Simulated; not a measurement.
# O8V2Yb2, BLYP: a self-consistent calculation at fixed positions

Program: an electronic-structure code (development build), plane waves with its own PAW datasets. The cell is strained, with displaced atoms. It was generated, and needn't be a real material.

## Input

Lengths are in Å, energies in eV and positions fractional. Keys for the starting density, mixing and convergence are left out.

```yaml
crystal:
  lattice:
    - [-3.60335519, 3.61643213, 3.01142582]
    - [3.68559706, -3.58769448, 3.07188645]
    - [3.56907973, 3.55341902, -2.97895182]
  atoms:
    - { symbol: O, position: [0.53723473, 0.34350151, 0.18837066] }
    - { symbol: O, position: [0.10109137, 0.40496835, 0.30807342] }
    - { symbol: O, position: [0.15784273, 0.35344299, 0.81144484] }
    - { symbol: O, position: [0.09766521, 0.79086183, 0.69161715] }
    - { symbol: O, position: [0.2043744, 0.89489309, 0.30708948] }
    - { symbol: O, position: [0.64875728, 0.46011311, 0.81290038] }
    - { symbol: O, position: [0.59298718, 0.90106506, 0.69210117] }
    - { symbol: O, position: [0.64238335, 0.83060681, 0.19465601] }
    - { symbol: V, position: [0.50068435, 0.50605668, 0.99517397] }
    - { symbol: V, position: [0.25241069, 0.75608177, 0.50744844] }
    - { symbol: Yb, position: [0.00500266, 0.00576638, 0.99733436] }
    - { symbol: Yb, position: [0.7481111, 0.2430576, 0.50521107] }
kpoints:
  mp_grid: { grid: [4, 4, 4], shift: [0.0, 0.5, 0.0] }
magnetization:
  spin_polarized: false
scf:
  occupations: { method: fermi_dirac }
  lower_state_search: "off"
hamiltonian:
  pseudopotentials: { kind: paw }
  xc: blyp
basis:
  ecutwfc: 420
```

## Result

- Free energy: -38042.0737 eV per cell, -3170.1728 eV per atom (its zero depends on the PAW datasets)
- Energy extrapolated to zero smearing: -38041.7628 eV per cell
- Valence electrons: 122
- k-points at the start of the run: 32
- Spin: not polarised

Electrons near each atom are the smooth valence density's integral over a sphere (radii in Å: O 0.95, V 1.40, Yb 1.40). The spheres may overlap, only waves up to 11 Å⁻¹ are summed, and the values aren't ionic charges.

| Atom | Electrons |
|---|---|
| O 1 | 5.73 |
| O 2 | 5.70 |
| O 3 | 5.80 |
| O 4 | 5.82 |
| O 5 | 5.79 |
| O 6 | 5.84 |
| O 7 | 5.80 |
| O 8 | 5.80 |
| V 9 | 15.95 |
| V 10 | 15.66 |
| Yb 11 | 21.94 |
| Yb 12 | 21.92 |

Long-wave Fourier components of the smooth valence density, as its integral over the cell times exp(-iG·r), in electrons:

| h k l | d, Å | Re | Im |
|---|---|---|---|
| 1 -1 0 | 5.123 | 0.19 | 0.94 |
| 0 0 1 | 5.074 | 0.34 | 1.67 |
| 0 1 0 | 4.722 | 7.39 | -6.58 |
| 1 0 0 | 4.660 | 5.94 | 5.63 |
| 0 1 -1 | 4.616 | 4.63 | 5.70 |
| 1 0 -1 | 4.601 | 7.06 | -7.37 |
| 1 -1 -1 | 3.626 | 59.3 | 0.37 |
| 1 -1 1 | 3.585 | 58.9 | -0.77 |
| 1 1 -1 | 3.041 | 0.47 | -3.53 |
| 1 -2 0 | 2.889 | 0.27 | -2.56 |
| 0 1 1 | 2.881 | 1.02 | 1.84 |
| 1 0 1 | 2.857 | 1.83 | -2.61 |
| 1 -2 1 | 2.854 | 3.90 | 1.92 |
| 2 -1 0 | 2.846 | 1.74 | -2.91 |

This state isn't known to be the ground state.
